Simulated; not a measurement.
# Be5Au5, a composed functional: a self-consistent calculation at fixed positions

Program: an electronic-structure code (development build), plane waves with its own PAW datasets. The cell is a slab in vacuum. It was generated, and needn't be a real material.

## Input

Lengths are in Å, energies in eV and positions fractional. Keys for the starting density, mixing and convergence are left out.

```yaml
crystal:
  lattice:
    - [2.98867, 0.0, 0.0]
    - [0.124741, 4.177788, 0.0]
    - [0.0, 0.0, 25.13330281]
  atoms:
    - { symbol: Be, position: [0.015119, 0.787999, 0.3381967] }
    - { symbol: Be, position: [0.963988, 0.24872, 0.41847641] }
    - { symbol: Be, position: [0.988349, 0.728541, 0.5041283] }
    - { symbol: Be, position: [0.947934, 0.291106, 0.58000388] }
    - { symbol: Be, position: [0.992931, 0.799535, 0.65359673] }
    - { symbol: Au, position: [0.454686, 0.233272, 0.33874272] }
    - { symbol: Au, position: [0.53675, 0.717017, 0.41774227] }
    - { symbol: Au, position: [0.53111, 0.219914, 0.50486455] }
    - { symbol: Au, position: [0.569973, 0.804572, 0.57515307] }
    - { symbol: Au, position: [0.453302, 0.221751, 0.6618033] }
kpoints:
  mp_grid: { grid: [6, 4, 1], shift: [0.5, 0.5, 0.0] }
magnetization:
  spin_polarized: false
scf:
  occupations: { method: fermi_dirac, width: 0.0434 }
  lower_state_search: "off"
hamiltonian:
  pseudopotentials: { kind: paw }
  xc: { exchange: r2scan, correlation: pbesol }
efield:
  axis: 3
  dipole_correction: true
basis:
  ecutwfc: 500
```

## Result

- Free energy: -66353.3895 eV per cell, -6635.3389 eV per atom (its zero depends on the PAW datasets)
- Energy extrapolated to zero smearing: -66353.3774 eV per cell
- Valence electrons: 105
- k-points at the start of the run: 12
- Spin: not polarised

Electrons near each atom are the smooth valence density's integral over a sphere (radii in Å: Be 1.31, Au 1.40). The spheres may overlap, only waves up to 11 Å⁻¹ are summed, and the values aren't ionic charges.

| Atom | Electrons |
|---|---|
| Be 1 | 1.78 |
| Be 2 | 1.94 |
| Be 3 | 2.14 |
| Be 4 | 2.13 |
| Be 5 | 1.92 |
| Au 6 | 17.96 |
| Au 7 | 18.07 |
| Au 8 | 18.21 |
| Au 9 | 18.33 |
| Au 10 | 17.94 |

Long-wave Fourier components of the smooth valence density, as its integral over the cell times exp(-iG·r), in electrons:

| h k l | d, Å | Re | Im |
|---|---|---|---|
| 0 0 1 | 25.133 | -79.4 | -0.15 |
| 0 0 2 | 12.567 | 24.6 | -0.32 |
| 0 0 3 | 8.378 | 16.0 | 1.61 |
| 0 0 4 | 6.283 | -18.9 | -3.49 |
| 0 0 5 | 5.027 | -1.90 | 5.41 |
| 0 0 6 | 4.189 | 15.4 | -6.77 |
| 0 1 0 | 4.178 | 9.00 | -14.4 |
| 0 1 1 | 4.121 | -5.49 | 9.17 |
| 0 1 -1 | 4.121 | -7.71 | 0.00 |
| 0 1 2 | 3.964 | -0.01 | 5.51 |
| 0 1 -2 | 3.964 | 3.37 | 20.2 |
| 0 1 3 | 3.739 | 2.88 | -7.62 |
| 0 1 -3 | 3.739 | -0.25 | -22.7 |
| 0 0 7 | 3.591 | -6.91 | 7.04 |

This state isn't known to be the ground state.
